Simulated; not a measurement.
# TeCu2Na2O6, r2SCAN: a self-consistent calculation at fixed positions

Program: an electronic-structure code (development build), plane waves with its own PAW datasets. The cell is strained, with displaced atoms. It was generated, and needn't be a real material.

## Input

Lengths are in Å, energies in eV and positions fractional. Keys for the starting density, mixing and convergence are left out.

```yaml
crystal:
  lattice:
    - [2.711618, 4.552493, 0.051155]
    - [2.773087, -4.592923, -0.239527]
    - [2.477334, -0.199071, -5.6043]
  atoms:
    - { symbol: Te, position: [0.989298, 0.018358, 0.996497] }
    - { symbol: Cu, position: [0.678326, 0.330152, 0.006974] }
    - { symbol: Cu, position: [0.356632, 0.694838, 0.991646] }
    - { symbol: Na, position: [0.185667, 0.829103, 0.473011] }
    - { symbol: Na, position: [0.802179, 0.197003, 0.510829] }
    - { symbol: O, position: [0.332398, 0.02768, 0.795337] }
    - { symbol: O, position: [0.965618, 0.63783, 0.233872] }
    - { symbol: O, position: [0.623624, 0.977115, 0.238433] }
    - { symbol: O, position: [0.028933, 0.372639, 0.779991] }
    - { symbol: O, position: [0.783729, 0.766229, 0.823169] }
    - { symbol: O, position: [0.223002, 0.217356, 0.158503] }
kpoints:
  mp_grid: { grid: [4, 4, 3], shift: [0.0, 0.0, 0.0] }
magnetization:
  spin_polarized: false
scf:
  occupations: { method: tetrahedron }
  lower_state_search: "off"
hamiltonian:
  pseudopotentials: { kind: paw }
  xc: r2scan
basis:
  ecutwfc: 500
```

## Result

- Free energy: -26641.9148 eV per cell, -2421.9923 eV per atom (its zero depends on the PAW datasets)
- Valence electrons: 108
- k-points at the start of the run: 26
- Spin: not polarised

Electrons near each atom are the smooth valence density's integral over a sphere (radii in Å: Te 1.40, Cu 1.40, Na 1.40, O 0.95). The spheres may overlap, only waves up to 11 Å⁻¹ are summed, and the values aren't ionic charges.

| Atom | Electrons |
|---|---|
| Te 1 | 15.03 |
| Cu 2 | 18.88 |
| Cu 3 | 18.58 |
| Na 4 | 8.55 |
| Na 5 | 8.49 |
| O 6 | 5.71 |
| O 7 | 5.64 |
| O 8 | 5.67 |
| O 9 | 5.76 |
| O 10 | 5.69 |
| O 11 | 5.79 |

Long-wave Fourier components of the smooth valence density, as the integral over the cell of the density times exp(-iG·r), in electrons:

| h k l | d, Å | Re | Im |
|---|---|---|---|
| 0 0 1 | 5.508 | 40.6 | -0.38 |
| 1 -1 0 | 4.565 | -17.3 | -0.46 |
| 0 1 1 | 4.385 | -5.66 | -1.67 |
| 1 0 0 | 4.371 | 5.71 | 2.11 |
| 0 1 0 | 4.319 | 9.07 | -0.58 |
| 1 0 1 | 4.232 | -8.70 | 1.83 |
| 1 -1 -1 | 3.631 | 8.72 | 0.74 |
| 1 -1 1 | 3.409 | 3.99 | 4.26 |
| 1 0 -1 | 2.952 | -10.4 | -0.25 |
| 0 1 2 | 2.932 | -11.2 | -0.10 |
| 0 1 -1 | 2.873 | -7.25 | 0.41 |
| 1 0 2 | 2.825 | -5.06 | 2.51 |
| 0 0 2 | 2.754 | 28.4 | 3.77 |
| 1 1 1 | 2.743 | 24.8 | -6.08 |

This state isn't known to be the ground state.
